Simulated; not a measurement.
# La2Bi2, a composed functional: a self-consistent calculation at fixed positions

Program: an electronic-structure code (development build), plane waves with its own PAW datasets. The cell is disordered. It was generated, and needn't be a real material.

## Input

Lengths are in Å, energies in eV and positions fractional. Keys for the starting density, mixing and convergence are left out.

```yaml
crystal:
  lattice:
    - [4.741856, -0.411887, -0.178697]
    - [0.278358, 5.247431, 0.044437]
    - [0.268744, 0.685436, 6.273933]
  atoms:
    - { symbol: La, position: [0.400031, 0.182242, 0.631134] }
    - { symbol: La, position: [0.024076, 0.922693, 0.141323] }
    - { symbol: Bi, position: [0.533233, 0.429638, 0.108748] }
    - { symbol: Bi, position: [0.857256, 0.692817, 0.655518] }
kpoints:
  mp_grid: { grid: [4, 4, 3], shift: [0.0, 0.0, 0.0] }
magnetization:
  spin_polarized: false
scf:
  occupations: { method: tetrahedron }
  lower_state_search: "off"
hamiltonian:
  pseudopotentials: { kind: paw }
  xc: { exchange: { slater: 0.66, rpbe: 0.34 }, correlation: lyp }
basis:
  ecutwfc: 420
```

## Result

- Free energy: -36415.0367 eV per cell, -9103.7592 eV per atom (its zero depends on the PAW datasets)
- Valence electrons: 52
- k-points at the start of the run: 26
- Spin: not polarised

Electrons near each atom are the smooth valence density's integral over a sphere (radii in Å: La 1.40, Bi 1.40). The spheres may overlap, only waves up to 11 Å⁻¹ are summed, and the values aren't ionic charges.

| Atom | Electrons |
|---|---|
| La 1 | 8.13 |
| La 2 | 8.12 |
| Bi 3 | 12.92 |
| Bi 4 | 12.93 |

Long-wave Fourier components of the smooth valence density, as its integral over the cell times exp(-iG·r), in electrons:

| h k l | d, Å | Re | Im |
|---|---|---|---|
| 0 0 1 | 6.272 | 2.34 | 2.15 |
| 0 1 0 | 5.215 | -5.35 | 2.77 |
| 1 0 0 | 4.760 | -2.81 | 6.18 |
| 0 1 1 | 4.267 | -8.48 | -2.87 |
| 0 1 -1 | 3.794 | 1.22 | -4.11 |
| 1 0 -1 | 3.792 | -1.11 | -4.77 |
| 1 0 1 | 3.791 | -7.79 | 2.60 |
| 1 -1 0 | 3.576 | 17.4 | -21.8 |
| 1 1 0 | 3.458 | 0.56 | 9.11 |
| 1 -1 -1 | 3.222 | 0.51 | 4.14 |
| 0 0 2 | 3.136 | -2.61 | -24.2 |
| 1 1 1 | 3.135 | 14.2 | -17.8 |
| 1 -1 1 | 3.003 | 7.72 | -1.29 |
| 1 1 -1 | 2.932 | 15.6 | 15.5 |

This state isn't known to be the ground state.
